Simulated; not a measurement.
# Hg2Cl2Ge2Ag2Ba, a composed functional: a self-consistent calculation at fixed positions

Program: an electronic-structure code (development build), plane waves with its own PAW datasets. The cell is a stack of two films. It was generated, and needn't be a real material.

## Input

Lengths are in Å, energies in eV and positions fractional. Keys for the starting density, mixing and convergence are left out.

```yaml
crystal:
  lattice:
    - [4.38632, 0.000136, -0.000479]
    - [-0.000136, -4.386036, 6.0e-05]
    - [-0.001246, -0.000157, 11.413077]
  atoms:
    - { symbol: Hg, position: [0.009471, 0.553693, 0.134553] }
    - { symbol: Hg, position: [0.000357, 0.535887, 0.322085] }
    - { symbol: Cl, position: [0.518953, 0.016608, 0.339661] }
    - { symbol: Cl, position: [0.478986, 0.048594, 0.080823] }
    - { symbol: Ge, position: [0.911439, 0.948551, 0.90543] }
    - { symbol: Ge, position: [0.941056, 0.918335, 0.671365] }
    - { symbol: Ag, position: [0.395044, 0.942367, 0.556775] }
    - { symbol: Ag, position: [0.930119, 0.436645, 0.560171] }
    - { symbol: Ba, position: [0.41593, 0.443077, 0.77747] }
kpoints:
  mp_grid: { grid: [4, 4, 2], shift: [0.5, 0.5, 0.0] }
magnetization:
  spin_polarized: false
scf:
  occupations: { method: fermi_dirac }
  lower_state_search: "off"
hamiltonian:
  pseudopotentials: { kind: paw }
  xc: { exchange: r2scan, correlation: pbe }
basis:
  ecutwfc: 500
```

## Result

- Free energy: -59594.0997 eV per cell, -6621.5666 eV per atom (its zero depends on the PAW datasets)
- Energy extrapolated to zero smearing: -59594.0393 eV per cell
- Valence electrons: 130
- k-points at the start of the run: 16
- Spin: not polarised

Electrons near each atom are the smooth valence density's integral over a sphere (radii in Å: Hg 1.40, Cl 1.28, Ge 1.40, Ag 1.40, Ba 1.40). The spheres may overlap, only waves up to 11 Å⁻¹ are summed, and the values aren't ionic charges.

| Atom | Electrons |
|---|---|
| Hg 1 | 18.93 |
| Hg 2 | 18.97 |
| Cl 3 | 6.22 |
| Cl 4 | 6.17 |
| Ge 5 | 12.62 |
| Ge 6 | 13.24 |
| Ag 7 | 18.15 |
| Ag 8 | 18.18 |
| Ba 9 | 7.43 |

Long-wave Fourier components of the smooth valence density, as its integral over the cell times exp(-iG·r), in electrons:

| h k l | d, Å | Re | Im |
|---|---|---|---|
| 0 0 1 | 11.413 | -21.4 | 1.05 |
| 0 0 2 | 5.707 | 3.67 | -22.3 |
| 1 0 0 | 4.386 | 38.8 | 3.42 |
| 0 1 0 | 4.386 | -4.45 | 13.5 |
| 1 0 -1 | 4.095 | 6.35 | 11.5 |
| 0 1 1 | 4.094 | 2.31 | 28.5 |
| 0 1 -1 | 4.094 | 0.40 | -26.0 |
| 1 0 1 | 4.094 | -1.53 | -3.95 |
| 0 0 3 | 3.804 | 0.25 | 20.9 |
| 1 0 -2 | 3.478 | -3.95 | 5.12 |
| 0 1 2 | 3.478 | 16.0 | -0.21 |
| 0 1 -2 | 3.478 | 10.5 | -6.49 |
| 1 0 2 | 3.477 | -12.9 | -6.21 |
| 1 -1 0 | 3.102 | -34.4 | -10.8 |

This state isn't known to be the ground state.
